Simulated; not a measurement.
# Sr3Li4Al6Ge2, PBE: a self-consistent calculation at fixed positions

Program: an electronic-structure code (development build), plane waves with its own PAW datasets. The cell is a known structure type with other elements put in, then strained and with its atoms displaced. It was generated, and needn't be a real material.

## Input

Lengths are in Å, energies in eV and positions fractional. Keys for the starting density, mixing and convergence are left out.

```yaml
crystal:
  lattice:
    - [3.26414, 5.420781, 0.021393]
    - [3.265752, -5.421769, -0.007367]
    - [0.135445, -0.018137, -6.83452]
  atoms:
    - { symbol: Sr, position: [0.002516, 0.993509, 0.997839] }
    - { symbol: Li, position: [0.544344, 0.175823, 0.891771] }
    - { symbol: Li, position: [0.833019, 0.474887, 0.133753] }
    - { symbol: Li, position: [0.45045, 0.804484, 0.125505] }
    - { symbol: Li, position: [0.189416, 0.556348, 0.883996] }
    - { symbol: Sr, position: [0.187473, 0.812212, 0.499659] }
    - { symbol: Sr, position: [0.834093, 0.207573, 0.502311] }
    - { symbol: Al, position: [0.561992, 0.862561, 0.7973] }
    - { symbol: Al, position: [0.126974, 0.45827, 0.195682] }
    - { symbol: Al, position: [0.442313, 0.124638, 0.200366] }
    - { symbol: Al, position: [0.864932, 0.554783, 0.825752] }
    - { symbol: Al, position: [0.314089, 0.309241, 0.619688] }
    - { symbol: Al, position: [0.707316, 0.712148, 0.343511] }
    - { symbol: Ge, position: [0.62209, 0.62386, 0.679186] }
    - { symbol: Ge, position: [0.382264, 0.362944, 0.320518] }
kpoints:
  mp_grid: { grid: [3, 3, 3], shift: [0.0, 0.5, 0.5] }
magnetization:
  spin_polarized: false
scf:
  occupations: { method: fermi_dirac }
  lower_state_search: "off"
hamiltonian:
  pseudopotentials: { kind: paw }
  xc: pbe
basis:
  ecutwfc: 420
```

## Result

- Free energy: -23247.5075 eV per cell, -1549.8338 eV per atom (its zero depends on the PAW datasets)
- Energy extrapolated to zero smearing: -23247.4010 eV per cell
- Valence electrons: 88
- k-points at the start of the run: 14
- Spin: not polarised

Electrons near each atom are the smooth valence density's integral over a sphere (radii in Å: Sr 1.40, Li 1.40, Al 1.40, Ge 1.40). The spheres may overlap, only waves up to 11 Å⁻¹ are summed, and the values aren't ionic charges.

| Atom | Electrons |
|---|---|
| Sr 1 | 8.29 |
| Li 2 | 3.40 |
| Li 3 | 3.62 |
| Li 4 | 3.51 |
| Li 5 | 3.48 |
| Sr 6 | 8.33 |
| Sr 7 | 8.33 |
| Al 8 | 2.94 |
| Al 9 | 2.65 |
| Al 10 | 2.96 |
| Al 11 | 2.74 |
| Al 12 | 2.89 |
| Al 13 | 2.46 |
| Ge 14 | 14.06 |
| Ge 15 | 14.06 |

Long-wave Fourier components of the smooth valence density, as its integral over the cell times exp(-iG·r), in electrons:

| h k l | d, Å | Re | Im |
|---|---|---|---|
| 0 0 1 | 6.835 | -11.3 | -0.69 |
| 0 1 0 | 5.594 | -9.33 | 0.27 |
| 1 0 0 | 5.593 | -8.41 | -0.36 |
| 1 -1 0 | 5.421 | 15.5 | -1.72 |
| 0 1 1 | 4.367 | -6.46 | 1.24 |
| 1 0 1 | 4.355 | -6.54 | 0.34 |
| 1 0 -1 | 4.302 | 19.8 | 0.24 |
| 0 1 -1 | 4.291 | 21.1 | 1.61 |
| 1 -1 -1 | 4.258 | 0.62 | -0.31 |
| 1 -1 1 | 4.236 | -2.78 | 0.28 |
| 0 0 2 | 3.417 | 0.37 | -0.04 |
| 1 1 0 | 3.264 | 9.96 | -0.97 |
| 1 -2 0 | 3.162 | -11.4 | 0.48 |
| 2 -1 0 | 3.162 | -15.3 | 1.28 |

This state isn't known to be the ground state.
